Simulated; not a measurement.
# C2NSH7, BLYP: a self-consistent calculation at fixed positions

Program: an electronic-structure code (development build), plane waves with its own PAW datasets. The system is an isolated atom, molecule or cluster in a periodic box.

## Input

Lengths are in Å, energies in eV and positions fractional. Keys for the starting density, mixing and convergence are left out.

```yaml
crystal:
  lattice:
    - [12.782232, 0.0, 0.0]
    - [0.0, 14.398016, 0.0]
    - [0.0, 0.0, 13.141248]
  atoms:
    - { symbol: C, position: [0.466511165, 0.581593084, 0.528994071] }
    - { symbol: "N", position: [0.474725536, 0.517988768, 0.432516697] }
    - { symbol: C, position: [0.551876539, 0.445517271, 0.469873084] }
    - { symbol: S, position: [0.486275021, 0.365490467, 0.544184831] }
    - { symbol: H, position: [0.422482971, 0.544404438, 0.593255173] }
    - { symbol: H, position: [0.538698313, 0.605829454, 0.551342971] }
    - { symbol: H, position: [0.419835969, 0.64615469, 0.508226465] }
    - { symbol: H, position: [0.398574384, 0.497033622, 0.428556282] }
    - { symbol: H, position: [0.601425616, 0.473190879, 0.505961396] }
    - { symbol: H, position: [0.568980078, 0.414578959, 0.387685421] }
    - { symbol: H, position: [0.562002021, 0.35384531, 0.612314579] }
kpoints:
  mp_grid: { grid: [1, 1, 1], shift: [0.0, 0.0, 0.0] }
magnetization:
  spin_polarized: false
scf:
  occupations: { method: fixed }
  lower_state_search: "off"
hamiltonian:
  pseudopotentials: { kind: paw }
  xc: blyp
basis:
  ecutwfc: 420
```

## Result

- Free energy: -1905.7178 eV per cell, -173.2471 eV per atom (its zero depends on the PAW datasets)
- Valence electrons: 26
- k-points at the start of the run: 1
- Spin: not polarised

Electrons near each atom are the smooth valence density's integral over a sphere (radii in Å: C 1.06, N 1.02, S 1.32, H 0.66). The spheres may overlap, only waves up to 11 Å⁻¹ are summed, and the values aren't ionic charges.

| Atom | Electrons |
|---|---|
| C 1 | 4.51 |
| N 2 | 5.29 |
| C 3 | 4.74 |
| S 4 | 5.80 |
| H 5 | 0.82 |
| H 6 | 0.97 |
| H 7 | 0.83 |
| H 8 | 0.97 |
| H 9 | 1.20 |
| H 10 | 0.78 |
| H 11 | 0.79 |

Long-wave Fourier components of the smooth valence density, as its integral over the cell times exp(-iG·r), in electrons:

| h k l | d, Å | Re | Im |
|---|---|---|---|
| 0 1 0 | 14.398 | -21.4 | -2.97 |
| 0 0 1 | 13.141 | -23.6 | -0.03 |
| 1 0 0 | 12.782 | -24.1 | -0.79 |
| 0 1 1 | 9.706 | 20.1 | 3.37 |
| 0 1 -1 | 9.706 | 18.9 | 1.69 |
| 1 1 0 | 9.559 | 21.2 | 3.38 |
| 1 -1 0 | 9.559 | 18.4 | -2.15 |
| 1 0 1 | 9.163 | 22.1 | 0.76 |
| 1 0 -1 | 9.163 | 21.7 | 0.71 |
| 1 1 1 | 7.730 | -20.1 | -3.74 |
| 1 1 -1 | 7.730 | -18.5 | -2.06 |
| 1 -1 1 | 7.730 | -16.3 | 1.11 |
| 1 -1 -1 | 7.730 | -17.2 | 2.56 |
| 0 2 0 | 7.199 | 11.3 | 2.92 |

This state isn't known to be the ground state.
